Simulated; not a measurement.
# K2Al2Si2O8, a composed functional: a self-consistent calculation at fixed positions

Program: an electronic-structure code (development build), plane waves with its own PAW datasets. The cell is strained, with displaced atoms. It was generated, and needn't be a real material.

## Input

Lengths are in Å, energies in eV and positions fractional. Keys for the starting density, mixing and convergence are left out.

```yaml
crystal:
  lattice:
    - [5.382452, -0.016278, 0.069298]
    - [-2.705323, 4.449166, 0.001778]
    - [0.116723, 0.070848, 8.805918]
  atoms:
    - { symbol: K, position: [0.978272, 0.973669, 0.243507] }
    - { symbol: K, position: [0.005558, 0.99421, 0.738784] }
    - { symbol: Al, position: [0.360933, 0.712634, 0.046193] }
    - { symbol: Al, position: [0.641024, 0.3252, 0.546459] }
    - { symbol: Si, position: [0.328939, 0.662749, 0.426897] }
    - { symbol: Si, position: [0.650852, 0.319632, 0.938037] }
    - { symbol: O, position: [0.371322, 0.984805, 0.49303] }
    - { symbol: O, position: [0.403977, 0.366776, 0.982374] }
    - { symbol: O, position: [0.992946, 0.359861, 0.48019] }
    - { symbol: O, position: [0.606477, 0.007964, 0.962312] }
    - { symbol: O, position: [0.60938, 0.610521, 0.492077] }
    - { symbol: O, position: [0.970823, 0.581536, 0.980385] }
    - { symbol: O, position: [0.326073, 0.676628, 0.256928] }
    - { symbol: O, position: [0.663273, 0.332572, 0.754103] }
kpoints:
  mp_grid: { grid: [4, 4, 2], shift: [0.0, 0.0, 0.0] }
magnetization:
  spin_polarized: false
scf:
  occupations: { method: fermi_dirac, width: 0.0415 }
  lower_state_search: "off"
hamiltonian:
  pseudopotentials: { kind: paw }
  xc:
    exchange: { pbe: { weight: 1.0, kappa: 0.699, mu: 0.1161 } }
    correlation: { pbe: { weight: 1.0, beta: 0.0593 } }
basis:
  ecutwfc: 420
```

## Result

- Free energy: -9791.1550 eV per cell, -699.3682 eV per atom (its zero depends on the PAW datasets)
- Energy extrapolated to zero smearing: -9791.1550 eV per cell
- Valence electrons: 80
- k-points at the start of the run: 20
- Spin: not polarised

Electrons near each atom are the smooth valence density's integral over a sphere (radii in Å: K 1.40, Al 1.40, Si 1.40, O 0.95). The spheres may overlap, only waves up to 11 Å⁻¹ are summed, and the values aren't ionic charges.

| Atom | Electrons |
|---|---|
| K 1 | 7.82 |
| K 2 | 7.82 |
| Al 3 | 3.90 |
| Al 4 | 4.54 |
| Si 5 | 6.80 |
| Si 6 | 8.57 |
| O 7 | 5.87 |
| O 8 | 5.88 |
| O 9 | 5.76 |
| O 10 | 6.04 |
| O 11 | 5.83 |
| O 12 | 5.83 |
| O 13 | 5.94 |
| O 14 | 5.87 |

Long-wave Fourier components of the smooth valence density, as the integral over the cell of the density times exp(-iG·r), in electrons:

| h k l | d, Å | Re | Im |
|---|---|---|---|
| 0 0 1 | 8.803 | -0.51 | 1.39 |
| 1 -1 0 | 4.615 | -1.41 | -2.41 |
| 1 0 0 | 4.589 | -1.63 | 1.51 |
| 0 1 0 | 4.441 | 0.14 | -0.49 |
| 0 0 2 | 4.401 | 12.0 | 8.24 |
| 1 0 1 | 4.122 | -11.5 | 1.49 |
| 1 -1 1 | 4.111 | 10.0 | -3.40 |
| 1 -1 -1 | 4.064 | -12.2 | -3.46 |
| 1 0 -1 | 4.019 | 9.22 | 4.30 |
| 0 1 1 | 3.991 | 11.0 | -2.11 |
| 0 1 -1 | 3.939 | -12.3 | -3.12 |
| 1 0 2 | 3.227 | -12.9 | -2.61 |
| 1 -1 2 | 3.208 | -12.2 | -4.90 |
| 1 -1 -2 | 3.163 | -9.72 | 3.75 |

This state isn't known to be the ground state.
